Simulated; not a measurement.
# P2Zn2K2, PBE: a self-consistent calculation at fixed positions

Program: an electronic-structure code (development build), plane waves with its own PAW datasets. The cell is strained, with displaced atoms. It was generated, and needn't be a real material.

## Input

Lengths are in Å, energies in eV and positions fractional. Keys for the starting density, mixing and convergence are left out.

```yaml
crystal:
  lattice:
    - [2.093957, 3.521542, 0.041025]
    - [-2.000576, 3.467629, 0.018897]
    - [0.054858, 0.085771, 10.030571]
  atoms:
    - { symbol: P, position: [0.337509, 0.343654, 0.248607] }
    - { symbol: P, position: [0.66729, 0.649765, 0.754203] }
    - { symbol: Zn, position: [0.350775, 0.308608, 0.747] }
    - { symbol: Zn, position: [0.663578, 0.655839, 0.246035] }
    - { symbol: K, position: [0.994984, 0.002335, 0.999648] }
    - { symbol: K, position: [0.026987, 0.983089, 0.495474] }
kpoints:
  mp_grid: { grid: [5, 5, 2], shift: [0.5, 0.0, 0.5] }
magnetization:
  spin_polarized: false
scf:
  occupations: { method: fermi_dirac }
  lower_state_search: "off"
hamiltonian:
  pseudopotentials: { kind: paw }
  xc: pbe
basis:
  ecutwfc: 420
```

## Result

- Free energy: -11227.7451 eV per cell, -1871.2908 eV per atom (its zero depends on the PAW datasets)
- Energy extrapolated to zero smearing: -11227.7450 eV per cell
- Valence electrons: 52
- k-points at the start of the run: 25
- Spin: not polarised

Electrons near each atom are the smooth valence density's integral over a sphere (radii in Å: P 1.39, Zn 1.40, K 1.40). The spheres may overlap, only waves up to 11 Å⁻¹ are summed, and the values aren't ionic charges.

| Atom | Electrons |
|---|---|
| P 1 | 4.59 |
| P 2 | 4.57 |
| Zn 3 | 11.45 |
| Zn 4 | 11.46 |
| K 5 | 7.85 |
| K 6 | 7.84 |

Long-wave Fourier components of the smooth valence density, as the integral over the cell of the density times exp(-iG·r), in electrons:

| h k l | d, Å | Re | Im |
|---|---|---|---|
| 0 0 1 | 10.029 | 0.24 | -0.21 |
| 0 0 2 | 5.014 | -14.0 | -0.35 |
| 1 0 0 | 3.573 | -1.23 | -0.31 |
| 1 1 0 | 3.493 | 0.70 | -0.85 |
| 0 1 0 | 3.492 | 0.28 | -0.46 |
| 1 0 1 | 3.385 | 10.8 | 0.73 |
| 1 0 -1 | 3.347 | -10.8 | 2.22 |
| 0 0 3 | 3.343 | -0.36 | -0.43 |
| 1 1 1 | 3.316 | -11.4 | -1.09 |
| 0 1 -1 | 3.298 | -12.0 | -1.82 |
| 0 1 1 | 3.297 | 11.8 | 1.24 |
| 1 1 -1 | 3.282 | 11.3 | 1.21 |
| 1 0 2 | 2.935 | 20.8 | -0.45 |
| 1 1 2 | 2.889 | 19.0 | 0.91 |

This state isn't known to be the ground state.
